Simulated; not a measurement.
# GaHGeCa, r2SCAN: a self-consistent calculation at fixed positions

Program: an electronic-structure code (development build), plane waves with its own PAW datasets. The cell is a slab in vacuum. It was generated, and needn't be a real material.

## Input

Lengths are in Å, energies in eV and positions fractional. Keys for the starting density, mixing and convergence are left out.

```yaml
crystal:
  lattice:
    - [4.112564, 0.0, 0.0]
    - [0.043666, 4.684455, 0.0]
    - [0.0, 0.0, 19.3284665]
  atoms:
    - { symbol: Ga, position: [0.747779, 0.427867, 0.43976588] }
    - { symbol: H, position: [0.751537, 0.073086, 0.44006084] }
    - { symbol: Ge, position: [0.73208, 0.568904, 0.56023413] }
    - { symbol: Ca, position: [0.243513, 0.996518, 0.50023147] }
kpoints:
  mp_grid: { grid: [5, 4, 1], shift: [0.5, 0.5, 0.0] }
magnetization:
  spin_polarized: false
scf:
  occupations: { method: gaussian, width: 0.2432 }
  lower_state_search: "off"
hamiltonian:
  pseudopotentials: { kind: paw }
  xc: r2scan
efield:
  axis: 3
  dipole_correction: true
basis:
  ecutwfc: 500
```

## Result

- Free energy: -9929.4362 eV per cell, -2482.3590 eV per atom (its zero depends on the PAW datasets)
- Energy extrapolated to zero smearing: -9929.3955 eV per cell
- Valence electrons: 38
- k-points at the start of the run: 10
- Spin: not polarised

Electrons near each atom are the smooth valence density's integral over a sphere (radii in Å: Ga 1.40, H 0.66, Ge 1.40, Ca 1.40). The spheres may overlap, only waves up to 11 Å⁻¹ are summed, and the values aren't ionic charges.

| Atom | Electrons |
|---|---|
| Ga 1 | 12.00 |
| H 2 | 0.67 |
| Ge 3 | 12.71 |
| Ca 4 | 8.37 |

Long-wave Fourier components of the smooth valence density, as the integral over the cell of the density times exp(-iG·r), in electrons:

| h k l | d, Å | Re | Im |
|---|---|---|---|
| 0 0 1 | 19.328 | -35.5 | 0.03 |
| 0 0 2 | 9.664 | 28.7 | -0.06 |
| 0 0 3 | 6.443 | -19.2 | 0.07 |
| 0 0 4 | 4.832 | 9.03 | -0.06 |
| 0 1 0 | 4.684 | -12.4 | -0.02 |
| 0 1 1 | 4.553 | 7.19 | -0.52 |
| 0 1 -1 | 4.553 | 14.6 | 0.58 |
| 0 1 2 | 4.215 | -0.18 | 0.96 |
| 0 1 -2 | 4.215 | -13.6 | -1.03 |
| 1 0 0 | 4.112 | -1.13 | 15.7 |
| 1 0 1 | 4.022 | 1.08 | -14.5 |
| 1 0 -1 | 4.022 | 0.96 | -13.6 |
| 0 0 5 | 3.866 | 0.04 | 0.03 |
| 0 1 3 | 3.789 | -7.28 | -1.23 |

This state isn't known to be the ground state.
